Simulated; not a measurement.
# AgAlS2, a composed functional: a self-consistent calculation at fixed positions

Program: an electronic-structure code (development build), plane waves with its own PAW datasets. The cell is strained, with displaced atoms. It was generated, and needn't be a real material.

## Input

Lengths are in Å, energies in eV and positions fractional. Keys for the starting density, mixing and convergence are left out.

```yaml
crystal:
  lattice:
    - [3.582268, 0.011218, 0.011072]
    - [-1.781419, 3.10361, -0.015512]
    - [0.021638, -0.022512, 7.015512]
  atoms:
    - { symbol: Ag, position: [0.315207, 0.641939, 0.531661] }
    - { symbol: Al, position: [0.987647, 0.027077, 0.030402] }
    - { symbol: S, position: [0.347484, 0.691688, 0.189376] }
    - { symbol: S, position: [0.661527, 0.342257, 0.818059] }
kpoints:
  mp_grid: { grid: [6, 6, 3], shift: [0.5, 0.0, 0.5] }
magnetization:
  spin_polarized: false
scf:
  occupations: { method: fermi_dirac }
  lower_state_search: "off"
hamiltonian:
  pseudopotentials: { kind: paw }
  xc: { exchange: { pbe: 0.42, rpbe: 0.58 }, correlation: lyp }
basis:
  ecutwfc: 420
```

## Result

- Free energy: -9945.0982 eV per cell, -2486.2745 eV per atom (its zero depends on the PAW datasets)
- Energy extrapolated to zero smearing: -9945.0982 eV per cell
- Valence electrons: 34
- k-points at the start of the run: 54
- Spin: not polarised

Electrons near each atom are the smooth valence density's integral over a sphere (radii in Å: Ag 1.40, Al 1.40, S 1.32). The spheres may overlap, only waves up to 11 Å⁻¹ are summed, and the values aren't ionic charges.

| Atom | Electrons |
|---|---|
| Ag 1 | 17.93 |
| Al 2 | 2.27 |
| S 3 | 5.58 |
| S 4 | 5.38 |

Long-wave Fourier components of the smooth valence density, as the integral over the cell of the density times exp(-iG·r), in electrons:

| h k l | d, Å | Re | Im |
|---|---|---|---|
| 0 0 1 | 7.015 | -10.9 | 2.99 |
| 0 0 2 | 3.508 | 9.01 | -5.42 |
| 1 0 0 | 3.112 | -7.77 | -11.8 |
| 0 1 0 | 3.109 | -10.2 | 10.3 |
| 1 -1 0 | 3.096 | -8.23 | 11.4 |
| 0 1 -1 | 2.849 | 4.84 | -7.37 |
| 1 0 1 | 2.847 | 2.48 | 10.2 |
| 1 0 -1 | 2.843 | 5.56 | 11.9 |
| 1 -1 1 | 2.841 | 6.70 | -11.5 |
| 0 1 1 | 2.836 | 8.99 | -11.3 |
| 1 -1 -1 | 2.823 | 3.14 | -9.71 |
| 0 0 3 | 2.338 | -11.3 | 5.84 |
| 0 1 -2 | 2.334 | -10.0 | 4.89 |
| 1 -1 2 | 2.331 | 2.05 | 10.2 |

This state isn't known to be the ground state.
